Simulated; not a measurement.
# Co4Rb12O12, a composed functional: a self-consistent calculation at fixed positions

Program: an electronic-structure code (development build), plane waves with its own PAW datasets. The cell is disordered. It was generated, and needn't be a real material.

## Input

Lengths are in Å, energies in eV and positions fractional. Keys for the starting density, mixing and convergence are left out.

```yaml
crystal:
  lattice:
    - [9.703651, -0.550057, 1.420488]
    - [0.191471, 7.261432, -0.478437]
    - [2.252979, 1.710277, 8.929047]
  atoms:
    - { symbol: Co, position: [0.144244, 0.351212, 0.520685] }
    - { symbol: Co, position: [0.986223, 0.824996, 0.067913] }
    - { symbol: Co, position: [0.348354, 0.372469, 0.964273] }
    - { symbol: Co, position: [0.185129, 0.594133, 0.085902] }
    - { symbol: Rb, position: [0.298016, 0.979365, 0.929751] }
    - { symbol: Rb, position: [0.082509, 0.202658, 0.231223] }
    - { symbol: Rb, position: [0.571117, 0.690359, 0.784952] }
    - { symbol: Rb, position: [0.594156, 0.834143, 0.115277] }
    - { symbol: Rb, position: [0.368361, 0.112029, 0.362143] }
    - { symbol: Rb, position: [0.881552, 0.641038, 0.860613] }
    - { symbol: Rb, position: [0.240497, 0.600151, 0.751237] }
    - { symbol: Rb, position: [0.999229, 0.19316, 0.888324] }
    - { symbol: O, position: [0.992465, 0.649275, 0.251951] }
    - { symbol: O, position: [0.320415, 0.212287, 0.682577] }
    - { symbol: O, position: [0.632924, 0.271156, 0.192743] }
    - { symbol: O, position: [0.872605, 0.091399, 0.497006] }
    - { symbol: O, position: [0.647763, 0.060494, 0.291206] }
    - { symbol: O, position: [0.132357, 0.890744, 0.417096] }
    - { symbol: O, position: [0.245322, 0.962532, 0.674694] }
    - { symbol: O, position: [0.116929, 0.840905, 0.211655] }
    - { symbol: Rb, position: [0.644424, 0.253402, 0.900004] }
    - { symbol: Rb, position: [0.555733, 0.566877, 0.445312] }
    - { symbol: Rb, position: [0.593091, 0.118597, 0.575898] }
    - { symbol: Rb, position: [0.862249, 0.478114, 0.530951] }
    - { symbol: O, position: [0.510706, 0.439672, 0.216542] }
    - { symbol: O, position: [0.079659, 0.685038, 0.544025] }
    - { symbol: O, position: [0.815358, 0.983831, 0.819012] }
    - { symbol: O, position: [0.831911, 0.34654, 0.29162] }
kpoints:
  mp_grid: { grid: [2, 3, 2], shift: [0.0, 0.5, 0.5] }
magnetization:
  spin_polarized: false
scf:
  occupations: { method: fermi_dirac }
  lower_state_search: "off"
hamiltonian:
  pseudopotentials: { kind: paw }
  xc: { exchange: rpbe, correlation: pbe }
basis:
  ecutwfc: 420
```

## Result

- Free energy: -66602.6141 eV per cell, -2378.6648 eV per atom (its zero depends on the PAW datasets)
- Energy extrapolated to zero smearing: -66602.0288 eV per cell
- Valence electrons: 248
- k-points at the start of the run: 6
- Spin: not polarised

Electrons near each atom are the smooth valence density's integral over a sphere (radii in Å: Co 1.39, Rb 1.40, O 0.95). The spheres may overlap, only waves up to 11 Å⁻¹ are summed, and the values aren't ionic charges.

| Atom | Electrons |
|---|---|
| Co 1 | 15.90 |
| Co 2 | 16.31 |
| Co 3 | 16.32 |
| Co 4 | 16.38 |
| Rb 5 | 7.60 |
| Rb 6 | 7.58 |
| Rb 7 | 7.52 |
| Rb 8 | 7.53 |
| Rb 9 | 7.57 |
| Rb 10 | 7.53 |
| Rb 11 | 7.56 |
| Rb 12 | 7.52 |
| O 13 | 5.43 |
| O 14 | 5.39 |
| O 15 | 5.37 |
| O 16 | 5.33 |
| O 17 | 5.44 |
| O 18 | 5.31 |
| O 19 | 5.37 |
| O 20 | 5.41 |
| Rb 21 | 7.56 |
| Rb 22 | 7.49 |
| Rb 23 | 7.56 |
| Rb 24 | 7.56 |
| O 25 | 5.43 |
| O 26 | 5.38 |
| O 27 | 5.46 |
| O 28 | 5.34 |

Long-wave Fourier components of the smooth valence density, as its integral over the cell times exp(-iG·r), in electrons:

| h k l | d, Å | Re | Im |
|---|---|---|---|
| 1 0 0 | 9.105 | 22.4 | -30.3 |
| 0 0 1 | 8.620 | 16.8 | -10.7 |
| 1 0 1 | 7.904 | 2.57 | -17.7 |
| 0 1 0 | 7.191 | -11.6 | -9.83 |
| 0 1 1 | 5.983 | 1.30 | 24.0 |
| 1 -1 0 | 5.915 | 0.04 | -10.9 |
| 1 1 1 | 5.480 | 25.9 | 21.1 |
| 1 1 0 | 5.405 | 1.15 | 39.3 |
| 1 0 -1 | 5.342 | -7.54 | 2.37 |
| 1 -1 1 | 5.172 | 0.74 | 5.90 |
| 0 1 -1 | 5.153 | -6.60 | 21.4 |
| 2 0 1 | 4.841 | -24.8 | -8.96 |
| 1 -1 -1 | 4.628 | 26.9 | -15.5 |
| 1 0 2 | 4.619 | -0.86 | -34.2 |

This state isn't known to be the ground state.
